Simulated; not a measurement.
# Se6Zn6Pr2, r2SCAN: a self-consistent calculation at fixed positions

Program: an electronic-structure code (development build), plane waves with its own PAW datasets. The cell is a known structure type with other elements put in, then strained and with its atoms displaced. It was generated, and needn't be a real material.

## Input

Lengths are in Å, energies in eV and positions fractional. Keys for the starting density, mixing and convergence are left out.

```yaml
crystal:
  lattice:
    - [2.08933, 3.738115, 0.003305]
    - [-2.151811, 3.774188, -0.003206]
    - [0.032153, 0.000282, 21.268808]
  atoms:
    - { symbol: Se, position: [0.280556, 0.375999, 0.595171] }
    - { symbol: Se, position: [0.652874, 0.641625, 0.08786] }
    - { symbol: Se, position: [0.320493, 0.364607, 0.910954] }
    - { symbol: Se, position: [0.669488, 0.69249, 0.409919] }
    - { symbol: Zn, position: [0.366281, 0.301919, 0.136189] }
    - { symbol: Zn, position: [0.671179, 0.654133, 0.638238] }
    - { symbol: Zn, position: [0.311032, 0.324802, 0.370704] }
    - { symbol: Zn, position: [0.653633, 0.678134, 0.870288] }
    - { symbol: Zn, position: [0.299649, 0.371046, 0.754442] }
    - { symbol: Zn, position: [0.66784, 0.676224, 0.24456] }
    - { symbol: Se, position: [0.38413, 0.305246, 0.252418] }
    - { symbol: Se, position: [0.661324, 0.696877, 0.739991] }
    - { symbol: Pr, position: [0.945959, 0.025552, 0.991658] }
    - { symbol: Pr, position: [0.019218, 0.027997, 0.492699] }
kpoints:
  mp_grid: { grid: [5, 5, 1], shift: [0.5, 0.0, 0.0] }
magnetization:
  spin_polarized: false
scf:
  occupations: { method: fermi_dirac }
  lower_state_search: standard
hamiltonian:
  pseudopotentials: { kind: paw }
  xc: r2scan
basis:
  ecutwfc: 500
```

## Result

- Free energy: -66724.9117 eV per cell, -4766.0651 eV per atom (its zero depends on the PAW datasets)
- Energy extrapolated to zero smearing: -66724.5073 eV per cell
- Valence electrons: 194
- k-points at the start of the run: 13
- Spin: not polarised

Electrons near each atom are the smooth valence density's integral over a sphere (radii in Å: Se 1.40, Zn 1.40, Pr 1.40). The spheres may overlap, only waves up to 11 Å⁻¹ are summed, and the values aren't ionic charges.

| Atom | Electrons |
|---|---|
| Se 1 | 15.08 |
| Se 2 | 15.05 |
| Se 3 | 15.17 |
| Se 4 | 15.16 |
| Zn 5 | 11.14 |
| Zn 6 | 11.44 |
| Zn 7 | 11.22 |
| Zn 8 | 11.13 |
| Zn 9 | 11.16 |
| Zn 10 | 11.17 |
| Se 11 | 15.20 |
| Se 12 | 15.31 |
| Pr 13 | 10.42 |
| Pr 14 | 10.40 |

Long-wave Fourier components of the smooth valence density, as its integral over the cell times exp(-iG·r), in electrons:

| h k l | d, Å | Re | Im |
|---|---|---|---|
| 0 0 1 | 21.269 | 0.05 | 0.70 |
| 0 0 2 | 10.634 | -8.89 | 0.71 |
| 0 0 3 | 7.090 | 3.83 | -0.28 |
| 0 0 4 | 5.317 | -10.1 | 11.6 |
| 0 0 5 | 4.254 | -1.59 | -3.11 |
| 1 1 0 | 3.756 | -50.6 | 0.53 |
| 0 1 0 | 3.720 | -50.1 | 1.31 |
| 1 1 1 | 3.699 | 11.9 | 1.55 |
| 1 1 -1 | 3.699 | 1.28 | 4.36 |
| 1 0 0 | 3.667 | -49.1 | 0.92 |
| 0 1 -1 | 3.666 | 10.7 | 4.69 |
| 0 1 1 | 3.662 | -12.7 | -8.38 |
| 1 0 1 | 3.615 | -7.37 | 11.3 |
| 1 0 -1 | 3.612 | -4.57 | -2.93 |

This state isn't known to be the ground state.
